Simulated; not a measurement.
# Sr6Ga2N5Ni, a composed functional: a self-consistent calculation at fixed positions

Program: an electronic-structure code (development build), plane waves with its own PAW datasets. The cell is a crystal's, with a point defect. It was generated, and needn't be a real material.

## Input

Lengths are in Å, energies in eV and positions fractional. Keys for the starting density, mixing and convergence are left out.

```yaml
crystal:
  lattice:
    - [7.421715, -0.126716, 0.018145]
    - [-3.820597, 6.570883, -0.042093]
    - [0.012944, -0.027199, 5.227596]
  atoms:
    - { symbol: Sr, position: [0.387348, 0.309574, 0.284215] }
    - { symbol: Sr, position: [0.048895, 0.354217, 0.747737] }
    - { symbol: Sr, position: [0.717788, 0.07981, 0.225219] }
    - { symbol: Sr, position: [0.627766, 0.679083, 0.735196] }
    - { symbol: Sr, position: [0.942666, 0.672131, 0.242395] }
    - { symbol: Sr, position: [0.283048, 0.924462, 0.790077] }
    - { symbol: Ga, position: [0.322376, 0.667649, 0.264347] }
    - { symbol: Ga, position: [0.683945, 0.335762, 0.746612] }
    - { symbol: "N", position: [0.10959, 0.394734, 0.265069] }
    - { symbol: "N", position: [0.712934, 0.102095, 0.775218] }
    - { symbol: Ni, position: [0.601902, 0.692451, 0.21347] }
    - { symbol: "N", position: [0.907039, 0.612057, 0.720751] }
    - { symbol: "N", position: [0.307472, 0.922802, 0.294244] }
    - { symbol: "N", position: [0.365027, 0.302428, 0.74162] }
kpoints:
  mp_grid: { grid: [3, 3, 4], shift: [0.5, 0.0, 0.5] }
magnetization:
  spin_polarized: false
scf:
  occupations: { method: fermi_dirac }
  lower_state_search: "off"
hamiltonian:
  pseudopotentials: { kind: paw }
  xc: { exchange: r2scan, correlation: pbe }
basis:
  ecutwfc: 500
```

## Result

- Free energy: -36680.2982 eV per cell, -2620.0213 eV per atom (its zero depends on the PAW datasets)
- Energy extrapolated to zero smearing: -36680.2244 eV per cell
- Valence electrons: 129
- k-points at the start of the run: 18
- Spin: not polarised

Electrons near each atom are the smooth valence density's integral over a sphere (radii in Å: Sr 1.40, Ga 1.40, N 1.02, Ni 1.38). The spheres may overlap, only waves up to 11 Å⁻¹ are summed, and the values aren't ionic charges.

| Atom | Electrons |
|---|---|
| Sr 1 | 8.30 |
| Sr 2 | 8.33 |
| Sr 3 | 8.26 |
| Sr 4 | 8.36 |
| Sr 5 | 8.28 |
| Sr 6 | 8.16 |
| Ga 7 | 13.14 |
| Ga 8 | 12.73 |
| N 9 | 4.85 |
| N 10 | 4.89 |
| Ni 11 | 18.24 |
| N 12 | 4.87 |
| N 13 | 4.81 |
| N 14 | 4.74 |

Long-wave Fourier components of the smooth valence density, as its integral over the cell times exp(-iG·r), in electrons:

| h k l | d, Å | Re | Im |
|---|---|---|---|
| 1 -1 0 | 6.540 | -3.72 | 5.71 |
| 0 1 0 | 6.504 | -19.7 | 11.2 |
| 1 0 0 | 6.352 | -21.6 | 7.35 |
| 0 0 1 | 5.227 | 1.33 | -11.2 |
| 1 -1 1 | 4.102 | 22.9 | -7.32 |
| 0 1 -1 | 4.095 | -26.0 | 0.72 |
| 1 -1 -1 | 4.065 | -21.4 | 12.5 |
| 0 1 1 | 4.054 | 31.4 | 5.13 |
| 1 0 -1 | 4.038 | 10.3 | -6.26 |
| 1 0 1 | 4.035 | -13.9 | 15.3 |
| 1 -2 0 | 3.800 | -7.58 | -13.2 |
| 2 -1 0 | 3.709 | -16.6 | -0.01 |
| 1 1 0 | 3.690 | -2.54 | -10.7 |
| 2 -2 0 | 3.270 | -7.32 | 7.62 |

This state isn't known to be the ground state.
